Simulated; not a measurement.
# Pt2H8K4, a composed functional: a self-consistent calculation at fixed positions

Program: an electronic-structure code (development build), plane waves with its own PAW datasets. The cell is a slab in vacuum. It was generated, and needn't be a real material.

## Input

Lengths are in Å, energies in eV and positions fractional. Keys for the starting density, mixing and convergence are left out.

```yaml
crystal:
  lattice:
    - [5.561843, 0.0, 0.0]
    - [-0.067206, -9.487719, 0.0]
    - [0.0, 0.0, 19.50721525]
  atoms:
    - { symbol: Pt, position: [0.991155, 0.165437, 0.5104633] }
    - { symbol: Pt, position: [0.482324, 0.663563, 0.49321575] }
    - { symbol: H, position: [0.203536, 0.236697, 0.54940962] }
    - { symbol: H, position: [0.702725, 0.598565, 0.45173655] }
    - { symbol: H, position: [0.775779, 0.095042, 0.4537431] }
    - { symbol: H, position: [0.297824, 0.726748, 0.55427404] }
    - { symbol: H, position: [0.991747, 0.024392, 0.54674176] }
    - { symbol: H, position: [0.495309, 0.535044, 0.55363309] }
    - { symbol: H, position: [0.489854, 0.806129, 0.44960936] }
    - { symbol: H, position: [0.012531, 0.299959, 0.44422011] }
    - { symbol: K, position: [0.502313, 0.991255, 0.5573521] }
    - { symbol: K, position: [0.490367, 0.331522, 0.4366554] }
    - { symbol: K, position: [0.004572, 0.825803, 0.43573621] }
    - { symbol: K, position: [0.992753, 0.490507, 0.56426379] }
kpoints:
  mp_grid: { grid: [3, 2, 1], shift: [0.0, 0.5, 0.0] }
magnetization:
  spin_polarized: false
scf:
  occupations: { method: fermi_dirac }
  lower_state_search: "off"
hamiltonian:
  pseudopotentials: { kind: paw }
  xc: { exchange: b88, correlation: pbe }
efield:
  axis: 3
  dipole_correction: true
basis:
  ecutwfc: 420
```

## Result

- Free energy: -31427.4528 eV per cell, -2244.8181 eV per atom (its zero depends on the PAW datasets)
- Energy extrapolated to zero smearing: -31427.4528 eV per cell
- Valence electrons: 80
- k-points at the start of the run: 3
- Spin: not polarised

Electrons near each atom are the smooth valence density's integral over a sphere (radii in Å: Pt 1.40, H 0.66, K 1.40). The spheres may overlap, only waves up to 11 Å⁻¹ are summed, and the values aren't ionic charges.

| Atom | Electrons |
|---|---|
| Pt 1 | 17.38 |
| Pt 2 | 17.38 |
| H 3 | 0.77 |
| H 4 | 0.74 |
| H 5 | 0.66 |
| H 6 | 0.69 |
| H 7 | 0.80 |
| H 8 | 0.68 |
| H 9 | 0.74 |
| H 10 | 0.64 |
| K 11 | 7.84 |
| K 12 | 7.83 |
| K 13 | 7.83 |
| K 14 | 7.83 |

Long-wave Fourier components of the smooth valence density, as its integral over the cell times exp(-iG·r), in electrons:

| h k l | d, Å | Re | Im |
|---|---|---|---|
| 0 0 1 | 19.507 | -75.9 | 0.13 |
| 0 0 2 | 9.754 | 64.5 | -0.36 |
| 0 1 0 | 9.488 | -0.44 | 0.04 |
| 0 1 1 | 8.532 | 1.94 | 0.64 |
| 0 1 -1 | 8.532 | -1.37 | -0.72 |
| 0 1 2 | 6.801 | -3.03 | -1.38 |
| 0 1 -2 | 6.801 | 3.25 | 1.46 |
| 0 0 3 | 6.502 | -48.5 | 0.74 |
| 1 0 0 | 5.562 | -0.07 | -1.16 |
| 0 1 3 | 5.364 | 3.74 | 2.20 |
| 0 1 -3 | 5.364 | -4.95 | -2.30 |
| 1 0 1 | 5.349 | 0.83 | 2.99 |
| 1 0 -1 | 5.349 | -0.42 | -0.78 |
| 0 0 4 | 4.877 | 31.2 | -1.26 |

This state isn't known to be the ground state.
